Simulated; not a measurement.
# CrO3Ca2, a composed functional: a self-consistent calculation at fixed positions

Program: an electronic-structure code (development build), plane waves with its own PAW datasets. The cell is a known structure type with other elements put in, at an estimated volume. It was generated, and needn't be a real material.

## Input

Lengths are in Å, energies in eV and positions fractional. Keys for the starting density, mixing and convergence are left out.

```yaml
crystal:
  lattice:
    - [2.416224, 2.278415, 0.0]
    - [2.416224, -2.278415, 0.0]
    - [1.534909, 0.0, -10.731124]
  atoms:
    - { symbol: Cr, position: [0.702, 0.702, 0.495], spin: 3.0 }
    - { symbol: O, position: [0.183, 0.183, 0.503], spin: 0.0 }
    - { symbol: O, position: [0.837, 0.837, 0.323], spin: 0.0 }
    - { symbol: Ca, position: [0.312, 0.312, 0.273], spin: 0.0 }
    - { symbol: Ca, position: [0.182, 0.182, 0.719], spin: 0.0 }
    - { symbol: O, position: [0.718, 0.718, 0.662], spin: 0.0 }
kpoints:
  mp_grid: { grid: [3, 3, 1], shift: [0, 0, 0] }
magnetization:
  spin_polarized: true
scf:
  occupations: { method: gaussian, width: 0.0399 }
hamiltonian:
  pseudopotentials: { kind: paw }
  xc:
    exchange: pbe
    correlation: pbe
    exx: [{ coeff: 0.334, omega: 0.828 }, { coeff: 0.032 }]
basis:
  ecutwfc: 420
```

## Result

The hybrid ran on the mesh above. Its free energy and density were then corrected to a 6×6×2 mesh, by adding the change that a PBE run showed between the two meshes.

- Free energy: -8718.4843 eV per cell, -1453.0807 eV per atom (its zero depends on the PAW datasets)
- Valence electrons: 52
- k-points at the start of the run: 4
- Spin: collinear
- Total spin moment of the cell: about 3.3 μB

Electrons near each atom are the smooth valence density's integral over a sphere (radii in Å: Cr 1.40, O 0.95, Ca 1.40). The spheres may overlap, only waves up to 11 Å⁻¹ are summed, and the values aren't ionic charges. The spin moments are the program's own, from other spheres that don't overlap.

| Atom | Electrons | Spin moment, μB |
|---|---|---|
| Cr 1 | 13.68 | 2.57 |
| O 2 | 5.62 | -0.10 |
| O 3 | 5.76 | 0.03 |
| Ca 4 | 8.54 | 0.01 |
| Ca 5 | 8.54 | 0.02 |
| O 6 | 5.78 | 0.03 |

Long-wave Fourier components of the smooth valence density, as its integral over the cell times exp(-iG·r), in electrons:

| h k l | d, Å | Re | Im |
|---|---|---|---|
| 0 0 1 | 10.731 | -28.2 | -0.66 |
| 0 0 2 | 5.366 | -3.20 | -0.78 |
| 0 0 3 | 3.577 | 1.44 | 1.25 |
| 0 1 0 | 3.300 | 0.82 | 2.86 |
| 1 0 0 | 3.300 | 0.82 | 2.86 |
| 0 1 1 | 3.244 | 0.10 | -5.65 |
| 1 0 1 | 3.244 | 0.10 | -5.65 |
| 0 1 -1 | 3.071 | 0.26 | -8.71 |
| 1 0 -1 | 3.071 | 0.26 | -8.71 |
| 0 1 2 | 2.942 | -2.29 | 10.8 |
| 1 0 2 | 2.942 | -2.29 | 10.8 |
| 0 1 -2 | 2.696 | -1.69 | 8.29 |
| 1 0 -2 | 2.696 | -1.69 | 8.29 |
| 0 0 4 | 2.683 | 17.2 | 0.91 |

This state isn't known to be the ground state.
